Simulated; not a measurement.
# Zn2Cl4, r2SCAN: a self-consistent calculation at fixed positions

Program: an electronic-structure code (development build), plane waves with its own PAW datasets. The cell is strained, with displaced atoms. It was generated, and needn't be a real material.

## Input

Lengths are in Å, energies in eV and positions fractional. Keys for the starting density, mixing and convergence are left out.

```yaml
crystal:
  lattice:
    - [3.55762, -0.027922, 0.079247]
    - [-0.027922, 3.653046, -0.033276]
    - [0.228531, -0.095961, 10.300889]
  atoms:
    - { symbol: Zn, position: [0.029232, 0.956688, 0.990117] }
    - { symbol: Zn, position: [0.488325, 0.482222, 0.511293] }
    - { symbol: Cl, position: [0.987256, 0.466372, 0.114435] }
    - { symbol: Cl, position: [0.95278, 0.509354, 0.63301] }
    - { symbol: Cl, position: [0.491024, 0.038797, 0.373962] }
    - { symbol: Cl, position: [0.511527, 0.006396, 0.876445] }
kpoints:
  mp_grid: { grid: [5, 5, 2], shift: [0.5, 0.5, 0.5] }
magnetization:
  spin_polarized: false
scf:
  occupations: { method: fermi_dirac, width: 0.0114 }
  lower_state_search: "off"
hamiltonian:
  pseudopotentials: { kind: paw }
  xc: r2scan
basis:
  ecutwfc: 500
```

## Result

- Free energy: -10993.0178 eV per cell, -1832.1696 eV per atom (its zero depends on the PAW datasets)
- Energy extrapolated to zero smearing: -10993.0178 eV per cell
- Valence electrons: 52
- k-points at the start of the run: 25
- Spin: not polarised

Electrons near each atom are the smooth valence density's integral over a sphere (radii in Å: Zn 1.40, Cl 1.28). The spheres may overlap, only waves up to 11 Å⁻¹ are summed, and the values aren't ionic charges.

| Atom | Electrons |
|---|---|
| Zn 1 | 11.85 |
| Zn 2 | 11.67 |
| Cl 3 | 6.32 |
| Cl 4 | 6.36 |
| Cl 5 | 6.30 |
| Cl 6 | 6.43 |

Long-wave Fourier components of the smooth valence density, as the integral over the cell of the density times exp(-iG·r), in electrons:

| h k l | d, Å | Re | Im |
|---|---|---|---|
| 0 0 1 | 10.292 | 0.63 | 1.96 |
| 0 0 2 | 5.146 | 20.6 | -0.08 |
| 0 1 0 | 3.652 | -0.31 | -0.51 |
| 1 0 0 | 3.555 | -0.32 | -0.66 |
| 0 1 -1 | 3.462 | 18.7 | 3.63 |
| 0 0 3 | 3.431 | 1.25 | 2.69 |
| 0 1 1 | 3.423 | 15.7 | 2.74 |
| 1 0 1 | 3.407 | 17.0 | -1.02 |
| 1 0 -1 | 3.315 | 18.6 | -1.33 |
| 0 1 -2 | 3.004 | -0.38 | -14.9 |
| 1 0 2 | 2.987 | 1.37 | -13.8 |
| 0 1 2 | 2.954 | -0.26 | 16.9 |
| 1 0 -2 | 2.866 | -1.28 | 8.67 |
| 0 0 4 | 2.573 | 4.22 | -0.40 |

This state isn't known to be the ground state.
